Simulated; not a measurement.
# Fe2Ti2O6, r2SCAN: a self-consistent calculation at fixed positions

Program: an electronic-structure code (development build), plane waves with its own PAW datasets. The cell matches entry 9000908 of the Crystallography Open Database, at 1.028 times its volume per atom.

## Input

Lengths are in Å, energies in eV and positions fractional. Keys for the starting density, mixing and convergence are left out.

```yaml
crystal:
  lattice:
    - [2.5825514, 1.4910397, 4.76211338]
    - [-2.5825514, 1.4910397, 4.76211338]
    - [0.0, -2.98206931, 4.76211338]
  atoms:
    - { symbol: Fe, position: [0.3565, 0.3565, 0.3565] }
    - { symbol: Fe, position: [0.6435, 0.6435, 0.6435] }
    - { symbol: Ti, position: [0.14696, 0.14696, 0.14696] }
    - { symbol: Ti, position: [0.85304, 0.85304, 0.85304] }
    - { symbol: O, position: [0.56343, 0.95053, 0.22041] }
    - { symbol: O, position: [0.22041, 0.56343, 0.95053] }
    - { symbol: O, position: [0.95053, 0.22041, 0.56343] }
    - { symbol: O, position: [0.43657, 0.04947, 0.77959] }
    - { symbol: O, position: [0.77959, 0.43657, 0.04947] }
    - { symbol: O, position: [0.04947, 0.77959, 0.43657] }
kpoints:
  mp_grid: { grid: [4, 4, 4], shift: [0.5, 0.5, 0.5] }
magnetization:
  spin_polarized: false
scf:
  occupations: { method: fermi_dirac }
  lower_state_search: "off"
hamiltonian:
  pseudopotentials: { kind: paw }
  xc: r2scan
basis:
  ecutwfc: 500
```

## Result

- Free energy: -17397.6777 eV per cell, -1739.7678 eV per atom (its zero depends on the PAW datasets)
- Energy extrapolated to zero smearing: -17397.6680 eV per cell
- Valence electrons: 92
- k-points at the start of the run: 12
- Spin: not polarised

Electrons near each atom are the smooth valence density's integral over a sphere (radii in Å: Fe 1.40, Ti 1.40, O 0.95). The spheres may overlap, only waves up to 11 Å⁻¹ are summed, and the values aren't ionic charges.

| Atom | Electrons |
|---|---|
| Fe 1 | 15.35 |
| Fe 2 | 15.35 |
| Ti 3 | 11.76 |
| Ti 4 | 11.76 |
| O 5 | 5.73 |
| O 6 | 5.73 |
| O 7 | 5.73 |
| O 8 | 5.73 |
| O 9 | 5.73 |
| O 10 | 5.73 |

Long-wave Fourier components of the smooth valence density, as its integral over the cell times exp(-iG·r), in electrons:

| h k l | d, Å | Re | Im |
|---|---|---|---|
| 1 1 1 | 4.762 | 4.14 | 0.00 |
| 0 0 1 | 4.269 | -3.41 | 0.00 |
| 0 1 0 | 4.269 | -3.41 | 0.00 |
| 1 0 0 | 4.269 | -3.41 | 0.00 |
| 0 1 1 | 3.791 | -13.4 | 0.00 |
| 1 0 1 | 3.791 | -13.4 | 0.00 |
| 1 1 0 | 3.791 | -13.4 | 0.00 |
| 1 1 2 | 2.791 | -28.6 | 0.00 |
| 1 2 1 | 2.791 | -28.6 | 0.00 |
| 2 1 1 | 2.791 | -28.6 | 0.00 |
| 0 1 -1 | 2.583 | 21.8 | 0.00 |
| 1 0 -1 | 2.583 | 21.8 | 0.00 |
| 1 -1 0 | 2.583 | 21.8 | 0.00 |
| 1 2 2 | 2.408 | 1.72 | 0.00 |

This state isn't known to be the ground state.
